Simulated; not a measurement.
# IrLa2In8, r2SCAN: a self-consistent calculation at fixed positions

Program: an electronic-structure code (development build), plane waves with its own PAW datasets. The cell matches entry 4000240 of the Crystallography Open Database, at 1.044 times its volume per atom.

## Input

Lengths are in Å, energies in eV and positions fractional. Keys for the starting density, mixing and convergence are left out.

```yaml
crystal:
  lattice:
    - [4.774156, 0.0, 0.0]
    - [0.0, 4.774156, 0.0]
    - [0.0, 0.0, 12.490313]
  atoms:
    - { symbol: Ir, position: [0.0, 0.0, 0.5] }
    - { symbol: La, position: [0.0, 0.0, 0.80526] }
    - { symbol: La, position: [0.0, 0.0, 0.19474] }
    - { symbol: In, position: [0.5, 0.0, 0.0] }
    - { symbol: In, position: [0.0, 0.5, 0.0] }
    - { symbol: In, position: [0.0, 0.5, 0.61836] }
    - { symbol: In, position: [0.5, 0.0, 0.61836] }
    - { symbol: In, position: [0.0, 0.5, 0.38164] }
    - { symbol: In, position: [0.5, 0.0, 0.38164] }
    - { symbol: In, position: [0.5, 0.5, 0.80366] }
    - { symbol: In, position: [0.5, 0.5, 0.19634] }
kpoints:
  mp_grid: { grid: [4, 4, 2], shift: [0.0, 0.0, 0.5] }
magnetization:
  spin_polarized: false
scf:
  occupations: { method: fermi_dirac }
  lower_state_search: "off"
hamiltonian:
  pseudopotentials: { kind: paw }
  xc: r2scan
basis:
  ecutwfc: 500
```

## Result

- Free energy: -69378.6995 eV per cell, -6307.1545 eV per atom (its zero depends on the PAW datasets)
- Energy extrapolated to zero smearing: -69378.6160 eV per cell
- Valence electrons: 143
- k-points at the start of the run: 6
- Spin: not polarised

Electrons near each atom are the smooth valence density's integral over a sphere (radii in Å: Ir 1.40, La 1.40, In 1.40). The spheres may overlap, only waves up to 11 Å⁻¹ are summed, and the values aren't ionic charges.

| Atom | Electrons |
|---|---|
| Ir 1 | 15.95 |
| La 2 | 8.22 |
| La 3 | 8.22 |
| In 4 | 11.42 |
| In 5 | 11.42 |
| In 6 | 11.48 |
| In 7 | 11.48 |
| In 8 | 11.48 |
| In 9 | 11.48 |
| In 10 | 11.44 |
| In 11 | 11.44 |

Long-wave Fourier components of the smooth valence density, as its integral over the cell times exp(-iG·r), in electrons:

| h k l | d, Å | Re | Im |
|---|---|---|---|
| 0 0 1 | 12.490 | -13.0 | 0.00 |
| 0 0 2 | 6.245 | 10.7 | 0.00 |
| 0 1 0 | 4.774 | 7.44 | 0.00 |
| 1 0 0 | 4.774 | 7.44 | 0.00 |
| 0 1 1 | 4.460 | -15.4 | 0.00 |
| 0 1 -1 | 4.460 | -15.4 | 0.00 |
| 1 0 1 | 4.460 | -15.4 | 0.00 |
| 1 0 -1 | 4.460 | -15.4 | 0.00 |
| 0 0 3 | 4.163 | 2.73 | 0.00 |
| 0 1 2 | 3.793 | 17.8 | 0.00 |
| 0 1 -2 | 3.793 | 17.8 | 0.00 |
| 1 0 2 | 3.793 | 17.8 | 0.00 |
| 1 0 -2 | 3.793 | 17.8 | 0.00 |
| 1 1 0 | 3.376 | -12.8 | 0.00 |

This state isn't known to be the ground state.
